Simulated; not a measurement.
# Se4Nb2V2, r2SCAN +U with spin-orbit coupling: a self-consistent calculation at fixed positions

Program: an electronic-structure code (development build), plane waves with its own PAW datasets. The cell is a known structure type with other elements put in, then strained and with its atoms displaced. It was generated, and needn't be a real material.

## Input

Lengths are in Å, energies in eV and positions fractional. Keys for the starting density, mixing and convergence are left out.

```yaml
crystal:
  lattice:
    - [1.752903, 2.989113, 0.025889]
    - [-1.684712, 2.949743, 0.028524]
    - [-0.01165, 0.138875, 15.444843]
  atoms:
    - { symbol: Se, position: [0.262222, 0.347468, 0.141544] }
    - { symbol: Se, position: [0.735227, 0.643581, 0.638417] }
    - { symbol: Se, position: [0.298501, 0.334284, 0.356447] }
    - { symbol: Se, position: [0.724025, 0.632754, 0.864485] }
    - { symbol: Nb, position: [0.014386, 0.01281, 0.241538], spin: 1, spin_axis: [0.50585, 0.86259, 0.00747] }
    - { symbol: Nb, position: [0.009395, 0.005211, 0.759287], spin: 1, spin_axis: [0.50585, 0.86259, 0.00747] }
    - { symbol: V, position: [0.043529, 0.020308, 0.992078], spin: 2, spin_axis: [0.50585, 0.86259, 0.00747] }
    - { symbol: V, position: [0.058518, 0.984189, 0.500648], spin: 2, spin_axis: [0.50585, 0.86259, 0.00747] }
kpoints:
  mp_grid: { grid: [6, 6, 2], shift: [0.0, 0.0, 0.0] }
magnetization:
  noncollinear: true
  spin_orbit: true
scf:
  occupations: { method: fermi_dirac }
hamiltonian:
  pseudopotentials: { kind: paw_fr }
  xc: r2scan
  hubbard:
    projectors: all-electron-ortho-atomic
    sites:
      - { species: Nb, l: d, u_eff: 1.54 }
      - { species: V, l: d, u_eff: 3.99 }
basis:
  ecutwfc: 500
```

## Result

- Free energy: -36845.1913 eV per cell, -4605.6489 eV per atom (its zero depends on the PAW datasets)
- Energy extrapolated to zero smearing: -36845.1633 eV per cell
- Valence electrons: 116
- k-points at the start of the run: 72
- Spin: spinor wavefunctions
- Total spin moment of the cell: about (4.0, 6.8, 0.1) μB

Electrons near each atom are the smooth valence density's integral over a sphere (radii in Å: Se 1.40, Nb 1.40, V 1.40). The spheres may overlap, only waves up to 11 Å⁻¹ are summed, and the values aren't ionic charges. The spin moments are the program's own, under a smooth weight round each atom that overlaps its neighbours', so an atom can show some of a neighbour's spin and they needn't add up to the total.

| Atom | Electrons | Spin moment (x, y, z), μB |
|---|---|---|
| Se 1 | 15.45 | 0.00, 0.01, 0.00 |
| Se 2 | 15.19 | 0.00, -0.01, 0.00 |
| Se 3 | 15.24 | 0.00, 0.01, 0.00 |
| Se 4 | 15.41 | 0.01, 0.01, 0.00 |
| Nb 5 | 11.51 | 0.04, 0.07, 0.00 |
| Nb 6 | 11.35 | 0.09, 0.16, 0.00 |
| V 7 | 11.83 | 1.47, 2.50, 0.02 |
| V 8 | 11.77 | 1.48, 2.52, 0.02 |

Eigenvalues of the Hubbard occupation matrices (spin and orbital together):

- Nb 5 4d: 0.31 0.34 0.38 0.39 0.41 0.42 0.49 0.52 0.54 0.54
- Nb 6 4d: 0.29 0.35 0.36 0.40 0.41 0.44 0.47 0.52 0.52 0.53
- V 7 3d: 0.01 0.01 0.03 0.04 0.06 0.08 0.85 0.94 0.95 0.97
- V 8 3d: 0.01 0.01 0.02 0.03 0.05 0.07 0.90 0.94 0.95 0.97

Long-wave Fourier components of the smooth valence density, as its integral over the cell times exp(-iG·r), in electrons:

| h k l | d, Å | Re | Im |
|---|---|---|---|
| 0 0 1 | 15.443 | 1.75 | -0.03 |
| 0 0 2 | 7.721 | -10.2 | 1.21 |
| 0 0 3 | 5.148 | -2.83 | 4.34 |
| 0 0 4 | 3.861 | -10.6 | 1.91 |
| 0 0 5 | 3.089 | 2.00 | 3.52 |
| 1 0 0 | 3.005 | 22.5 | -5.98 |
| 1 1 0 | 2.969 | -1.17 | -8.35 |
| 1 0 1 | 2.953 | -30.7 | 1.89 |
| 0 1 0 | 2.945 | 4.19 | -2.73 |
| 1 0 -1 | 2.945 | 34.6 | -1.12 |
| 1 1 1 | 2.925 | 23.3 | -0.92 |
| 1 1 -1 | 2.905 | -22.8 | -4.14 |
| 0 1 1 | 2.899 | -26.8 | -2.95 |
| 0 1 -1 | 2.888 | 26.2 | -0.88 |

This state isn't known to be the ground state.
